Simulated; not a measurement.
# Ni3Cr2MoAs3, PBE: a self-consistent calculation at fixed positions

Program: an electronic-structure code (development build), plane waves with its own PAW datasets. The cell is a crystal's, with a point defect. It was generated, and needn't be a real material.

## Input

Lengths are in Å, energies in eV and positions fractional. Keys for the starting density, mixing and convergence are left out.

```yaml
crystal:
  lattice:
    - [6.417355, 0.02294, 0.035116]
    - [-3.188811, 5.164773, 0.011745]
    - [0.021028, 0.020261, 3.693721]
  atoms:
    - { symbol: Ni, position: [0.247269, 0.011626, 0.99823] }
    - { symbol: Ni, position: [0.741358, 0.743464, 0.002398] }
    - { symbol: Ni, position: [0.002306, 0.252286, 0.99271] }
    - { symbol: Cr, position: [0.572439, 0.00875, 0.502801] }
    - { symbol: Mo, position: [0.429972, 0.431706, 0.507959] }
    - { symbol: Cr, position: [0.001775, 0.568669, 0.501542] }
    - { symbol: As, position: [0.008147, 0.009811, 0.511838] }
    - { symbol: As, position: [0.32371, 0.664107, 0.015698] }
    - { symbol: As, position: [0.663135, 0.334317, 0.011273] }
kpoints:
  mp_grid: { grid: [4, 4, 5], shift: [0.5, 0.0, 0.0] }
magnetization:
  spin_polarized: false
scf:
  occupations: { method: fermi_dirac }
  lower_state_search: "off"
hamiltonian:
  pseudopotentials: { kind: paw }
  xc: pbe
basis:
  ecutwfc: 420
```

## Result

- Free energy: -43799.6347 eV per cell, -4866.6261 eV per atom (its zero depends on the PAW datasets)
- Energy extrapolated to zero smearing: -43799.4605 eV per cell
- Valence electrons: 141
- k-points at the start of the run: 40
- Spin: not polarised

Electrons near each atom are the smooth valence density's integral over a sphere (radii in Å: Ni 1.38, Cr 1.40, Mo 1.40, As 1.40). The spheres may overlap, only waves up to 11 Å⁻¹ are summed, and the values aren't ionic charges.

| Atom | Electrons |
|---|---|
| Ni 1 | 17.99 |
| Ni 2 | 18.02 |
| Ni 3 | 18.08 |
| Cr 4 | 13.31 |
| Mo 5 | 12.74 |
| Cr 6 | 13.33 |
| As 7 | 14.54 |
| As 8 | 14.59 |
| As 9 | 14.63 |

Long-wave Fourier components of the smooth valence density, as its integral over the cell times exp(-iG·r), in electrons:

| h k l | d, Å | Re | Im |
|---|---|---|---|
| 1 0 0 | 5.472 | 7.05 | -1.12 |
| 1 -1 0 | 5.436 | 6.79 | -0.16 |
| 0 1 0 | 5.176 | 5.87 | -2.37 |
| 0 0 1 | 3.693 | 25.3 | 0.30 |
| 2 -1 0 | 3.208 | 6.58 | 12.9 |
| 1 0 1 | 3.083 | -0.30 | 1.03 |
| 1 -1 1 | 3.060 | 3.86 | 1.43 |
| 1 -1 -1 | 3.050 | 4.48 | -1.79 |
| 1 1 0 | 3.048 | 3.64 | -14.3 |
| 1 0 -1 | 3.040 | -0.75 | -2.61 |
| 1 -2 0 | 3.030 | 8.58 | -12.6 |
| 0 1 1 | 3.022 | 0.05 | 0.88 |
| 0 1 -1 | 2.991 | -2.47 | -2.14 |
| 2 0 0 | 2.736 | 5.02 | -5.83 |

This state isn't known to be the ground state.
